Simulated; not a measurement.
# P6B2, PBE: a self-consistent calculation at fixed positions

Program: an electronic-structure code (development build), plane waves with its own PAW datasets. The cell is a known structure type with other elements put in, then strained and with its atoms displaced. It was generated, and needn't be a real material.

## Input

Lengths are in Å, energies in eV and positions fractional. Keys for the starting density, mixing and convergence are left out.

```yaml
crystal:
  lattice:
    - [3.38247, 1.944429, 3.235072]
    - [-3.355353, 1.939026, 3.209807]
    - [0.008879, -3.897098, 3.230732]
  atoms:
    - { symbol: P, position: [0.782149, 0.257703, 0.793102] }
    - { symbol: P, position: [0.795055, 0.793351, 0.257549] }
    - { symbol: P, position: [0.24112, 0.786921, 0.799256] }
    - { symbol: P, position: [0.199402, 0.753704, 0.211898] }
    - { symbol: P, position: [0.755059, 0.220019, 0.190769] }
    - { symbol: P, position: [0.203484, 0.179636, 0.734449] }
    - { symbol: B, position: [0.251306, 0.246449, 0.239187] }
    - { symbol: B, position: [0.763615, 0.737379, 0.730816] }
kpoints:
  mp_grid: { grid: [4, 4, 4], shift: [0.5, 0.5, 0.0] }
magnetization:
  spin_polarized: false
scf:
  occupations: { method: fermi_dirac }
  lower_state_search: "off"
hamiltonian:
  pseudopotentials: { kind: paw }
  xc: pbe
basis:
  ecutwfc: 420
```

## Result

- Free energy: -4839.1587 eV per cell, -604.8948 eV per atom (its zero depends on the PAW datasets)
- Energy extrapolated to zero smearing: -4839.1200 eV per cell
- Valence electrons: 36
- k-points at the start of the run: 32
- Spin: not polarised

Electrons near each atom are the smooth valence density's integral over a sphere (radii in Å: P 1.39, B 1.15). The spheres may overlap, only waves up to 11 Å⁻¹ are summed, and the values aren't ionic charges.

| Atom | Electrons |
|---|---|
| P 1 | 4.95 |
| P 2 | 4.91 |
| P 3 | 5.05 |
| P 4 | 4.96 |
| P 5 | 4.93 |
| P 6 | 4.99 |
| B 7 | 2.17 |
| B 8 | 2.20 |

Long-wave Fourier components of the smooth valence density, as its integral over the cell times exp(-iG·r), in electrons:

| h k l | d, Å | Re | Im |
|---|---|---|---|
| 1 0 0 | 5.011 | 4.14 | 0.10 |
| 0 0 1 | 5.005 | 3.38 | 0.04 |
| 0 1 0 | 4.977 | 3.56 | 0.16 |
| 1 0 1 | 3.738 | 1.85 | 0.01 |
| 1 1 0 | 3.720 | 2.48 | -0.31 |
| 0 1 1 | 3.716 | 1.81 | -0.26 |
| 1 0 -1 | 3.373 | -0.97 | 0.07 |
| 1 -1 0 | 3.369 | -1.06 | -1.20 |
| 0 1 -1 | 3.368 | -1.07 | -0.54 |
| 1 1 1 | 3.225 | 6.77 | 0.35 |
| 1 -1 1 | 2.798 | -1.69 | -0.15 |
| 1 1 -1 | 2.793 | -1.12 | -0.15 |
| 1 -1 -1 | 2.792 | -2.40 | 0.07 |
| 2 0 0 | 2.506 | -7.43 | -0.12 |

This state isn't known to be the ground state.
